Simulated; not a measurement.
# Cl8Pa2, a composed functional: a self-consistent calculation at fixed positions

Program: an electronic-structure code (development build), plane waves with its own PAW datasets. The cell is disordered. It was generated, and needn't be a real material.

## Input

Lengths are in Å, energies in eV and positions fractional. Keys for the starting density, mixing and convergence are left out.

```yaml
crystal:
  lattice:
    - [6.090983, -0.008957, -0.031386]
    - [-1.330941, 6.792877, 0.632133]
    - [0.291345, -1.140615, 7.093657]
  atoms:
    - { symbol: Cl, position: [0.95589, 0.333159, 0.579127] }
    - { symbol: Cl, position: [0.249204, 0.139622, 0.731514] }
    - { symbol: Cl, position: [0.660295, 0.88871, 0.972387] }
    - { symbol: Cl, position: [0.467181, 0.963367, 0.313359] }
    - { symbol: Cl, position: [0.572995, 0.462693, 0.698944] }
    - { symbol: Cl, position: [0.910951, 0.260035, 0.95314] }
    - { symbol: Cl, position: [0.413853, 0.799917, 0.65787] }
    - { symbol: Cl, position: [0.175133, 0.905941, 0.0221] }
    - { symbol: Pa, position: [0.92347, 0.792581, 0.442737] }
    - { symbol: Pa, position: [0.421033, 0.410108, 0.160972] }
kpoints:
  mp_grid: { grid: [3, 3, 3], shift: [0.0, 0.5, 0.5] }
magnetization:
  spin_polarized: false
scf:
  occupations: { method: fermi_dirac, width: 0.1465 }
  lower_state_search: "off"
hamiltonian:
  pseudopotentials: { kind: paw }
  xc: { exchange: r2scan, correlation: pbesol }
basis:
  ecutwfc: 500
```

## Result

- Free energy: -36039.2326 eV per cell, -3603.9233 eV per atom (its zero depends on the PAW datasets)
- Energy extrapolated to zero smearing: -36038.6434 eV per cell
- Valence electrons: 82
- k-points at the start of the run: 14
- Spin: not polarised

Electrons near each atom are the smooth valence density's integral over a sphere (radii in Å: Cl 1.28, Pa 1.40). The spheres may overlap, only waves up to 11 Å⁻¹ are summed, and the values aren't ionic charges.

| Atom | Electrons |
|---|---|
| Cl 1 | 6.12 |
| Cl 2 | 6.13 |
| Cl 3 | 6.13 |
| Cl 4 | 6.18 |
| Cl 5 | 6.13 |
| Cl 6 | 6.13 |
| Cl 7 | 6.12 |
| Cl 8 | 6.14 |
| Pa 9 | 9.37 |
| Pa 10 | 9.40 |

Long-wave Fourier components of the smooth valence density, as its integral over the cell times exp(-iG·r), in electrons:

| h k l | d, Å | Re | Im |
|---|---|---|---|
| 0 0 1 | 7.170 | 0.29 | 4.49 |
| 0 1 0 | 6.804 | 6.46 | 1.31 |
| 1 0 0 | 5.975 | -5.80 | -2.99 |
| 0 1 -1 | 5.111 | -1.63 | -5.45 |
| 1 -1 0 | 4.988 | 5.50 | -1.62 |
| 0 1 1 | 4.777 | 8.23 | -7.83 |
| 1 0 1 | 4.640 | -4.87 | 0.44 |
| 1 0 -1 | 4.541 | -4.08 | -4.99 |
| 1 -1 1 | 4.231 | -1.10 | 3.72 |
| 1 1 0 | 4.116 | 0.27 | -8.35 |
| 1 -1 -1 | 3.970 | 4.98 | 5.87 |
| 1 1 -1 | 3.610 | -9.02 | -1.73 |
| 0 0 2 | 3.585 | 3.91 | -6.93 |
| 1 1 1 | 3.531 | 19.5 | 2.14 |

This state isn't known to be the ground state.
